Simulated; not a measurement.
# Cu2F8Mg2, LDA: a self-consistent calculation at fixed positions

Program: an electronic-structure code (development build), plane waves with its own PAW datasets. The cell is a stack of two films. It was generated, and needn't be a real material.

## Input

Lengths are in Å, energies in eV and positions fractional. Keys for the starting density, mixing and convergence are left out.

```yaml
crystal:
  lattice:
    - [4.528728, 0.030577, -0.036295]
    - [-0.026385, -3.986037, -0.037308]
    - [-0.066519, 0.079241, 8.375825]
  atoms:
    - { symbol: Cu, position: [0.598009, 0.422126, 0.274239], spin: 1.0 }
    - { symbol: Cu, position: [0.084542, 0.807084, 0.037468], spin: 1.0 }
    - { symbol: F, position: [0.930989, 0.421784, 0.407898], spin: 0.0 }
    - { symbol: F, position: [0.384157, 0.957442, 0.347938], spin: 0.0 }
    - { symbol: F, position: [0.291267, 0.410473, 0.142887], spin: 0.0 }
    - { symbol: F, position: [0.803399, 0.857758, 0.175641], spin: 0.0 }
    - { symbol: Mg, position: [0.148667, 0.888046, 0.609953], spin: 0.0 }
    - { symbol: Mg, position: [0.655792, 0.408082, 0.842503], spin: 0.0 }
    - { symbol: F, position: [0.460114, 0.197262, 0.623471], spin: 0.0 }
    - { symbol: F, position: [0.933397, 0.106997, 0.84573], spin: 0.0 }
    - { symbol: F, position: [0.797633, 0.619606, 0.616151], spin: 0.0 }
    - { symbol: F, position: [0.327688, 0.669488, 0.836055], spin: 0.0 }
kpoints:
  mp_grid: { grid: [4, 5, 2], shift: [0.5, 0.0, 0.0] }
magnetization:
  spin_polarized: true
scf:
  occupations: { method: fermi_dirac }
hamiltonian:
  pseudopotentials: { kind: paw }
  xc: lda
basis:
  ecutwfc: 420
```

## Result

- Free energy: -23265.7120 eV per cell, -1938.8093 eV per atom (its zero depends on the PAW datasets)
- Energy extrapolated to zero smearing: -23265.6361 eV per cell
- Valence electrons: 114
- k-points at the start of the run: 20
- Spin: collinear
- Total spin moment of the cell: about 1.9 μB

Electrons near each atom are the smooth valence density's integral over a sphere (radii in Å: Cu 1.40, F 0.96, Mg 1.40). The spheres may overlap, only waves up to 11 Å⁻¹ are summed, and the values aren't ionic charges. The spin moments are the program's own, from other spheres that don't overlap.

| Atom | Electrons | Spin moment, μB |
|---|---|---|
| Cu 1 | 18.86 | 0.65 |
| Cu 2 | 18.82 | 0.39 |
| F 3 | 6.59 | 0.25 |
| F 4 | 6.57 | 0.18 |
| F 5 | 6.70 | 0.10 |
| F 6 | 6.69 | 0.10 |
| Mg 7 | 9.34 | 0.00 |
| Mg 8 | 9.93 | 0.00 |
| F 9 | 6.71 | 0.01 |
| F 10 | 6.73 | 0.02 |
| F 11 | 6.67 | 0.10 |
| F 12 | 6.71 | 0.02 |

Long-wave Fourier components of the smooth valence density, as its integral over the cell times exp(-iG·r), in electrons:

| h k l | d, Å | Re | Im |
|---|---|---|---|
| 0 0 1 | 8.374 | 7.71 | -8.42 |
| 1 0 0 | 4.528 | 1.07 | 1.11 |
| 0 0 2 | 4.187 | -11.8 | -3.69 |
| 1 0 -1 | 4.010 | 8.00 | -14.7 |
| 0 1 0 | 3.985 | -10.4 | 8.40 |
| 1 0 1 | 3.956 | 16.1 | 1.71 |
| 0 1 -1 | 3.625 | 4.17 | 3.24 |
| 0 1 1 | 3.572 | -0.17 | 21.4 |
| 1 0 -2 | 3.099 | 37.5 | -5.57 |
| 1 0 2 | 3.050 | 16.5 | -25.8 |
| 1 -1 0 | 3.012 | 3.92 | -38.7 |
| 1 1 0 | 2.972 | 30.8 | 4.42 |
| 0 1 -2 | 2.914 | -0.58 | 27.2 |
| 0 1 2 | 2.860 | 29.3 | 6.02 |

This state isn't known to be the ground state.
